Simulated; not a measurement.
# PRh2, a composed functional: a self-consistent calculation at fixed positions

Program: an electronic-structure code (development build), plane waves with its own PAW datasets. The cell is strained, with displaced atoms. It was generated, and needn't be a real material.

## Input

Lengths are in Å, energies in eV and positions fractional. Keys for the starting density, mixing and convergence are left out.

```yaml
crystal:
  lattice:
    - [0.042355, 2.753978, 2.704697]
    - [2.857278, 0.000646, 2.746406]
    - [2.83808, 2.776487, 0.019845]
  atoms:
    - { symbol: P, position: [0.989323, 0.934264, 0.080593] }
    - { symbol: Rh, position: [0.248952, 0.289102, 0.206282] }
    - { symbol: Rh, position: [0.736164, 0.711834, 0.696889] }
kpoints:
  mp_grid: { grid: [6, 6, 6], shift: [0.5, 0.5, 0.5] }
magnetization:
  spin_polarized: false
scf:
  occupations: { method: fermi_dirac }
  lower_state_search: "off"
hamiltonian:
  pseudopotentials: { kind: paw }
  xc: { exchange: r2scan, correlation: pbe }
basis:
  ecutwfc: 500
```

## Result

- Free energy: -13589.1756 eV per cell, -4529.7252 eV per atom (its zero depends on the PAW datasets)
- Energy extrapolated to zero smearing: -13589.1543 eV per cell
- Valence electrons: 39
- k-points at the start of the run: 108
- Spin: not polarised

Electrons near each atom are the smooth valence density's integral over a sphere (radii in Å: P 1.39, Rh 1.40). The spheres may overlap, only waves up to 11 Å⁻¹ are summed, and the values aren't ionic charges.

| Atom | Electrons |
|---|---|
| P 1 | 6.17 |
| Rh 2 | 16.77 |
| Rh 3 | 16.89 |

Long-wave Fourier components of the smooth valence density, as the integral over the cell of the density times exp(-iG·r), in electrons:

| h k l | d, Å | Re | Im |
|---|---|---|---|
| 0 1 0 | 3.220 | -3.65 | 0.85 |
| 1 1 1 | 3.220 | 8.60 | 2.35 |
| 0 0 1 | 3.189 | 1.01 | -1.16 |
| 1 0 0 | 3.155 | 1.05 | 0.10 |
| 0 1 1 | 2.826 | -17.2 | -6.01 |
| 1 0 1 | 2.765 | -17.4 | -7.58 |
| 1 1 0 | 2.715 | -17.6 | -0.08 |
| 1 1 2 | 1.985 | 10.1 | 7.40 |
| 1 2 1 | 1.980 | 10.8 | 3.86 |
| 1 -1 0 | 1.968 | 13.0 | 0.54 |
| 0 1 -1 | 1.945 | 12.0 | -3.61 |
| 1 0 -1 | 1.936 | 12.4 | -3.11 |
| 2 1 1 | 1.929 | 11.2 | 4.55 |
| 1 2 2 | 1.708 | -4.57 | -3.46 |

This state isn't known to be the ground state.
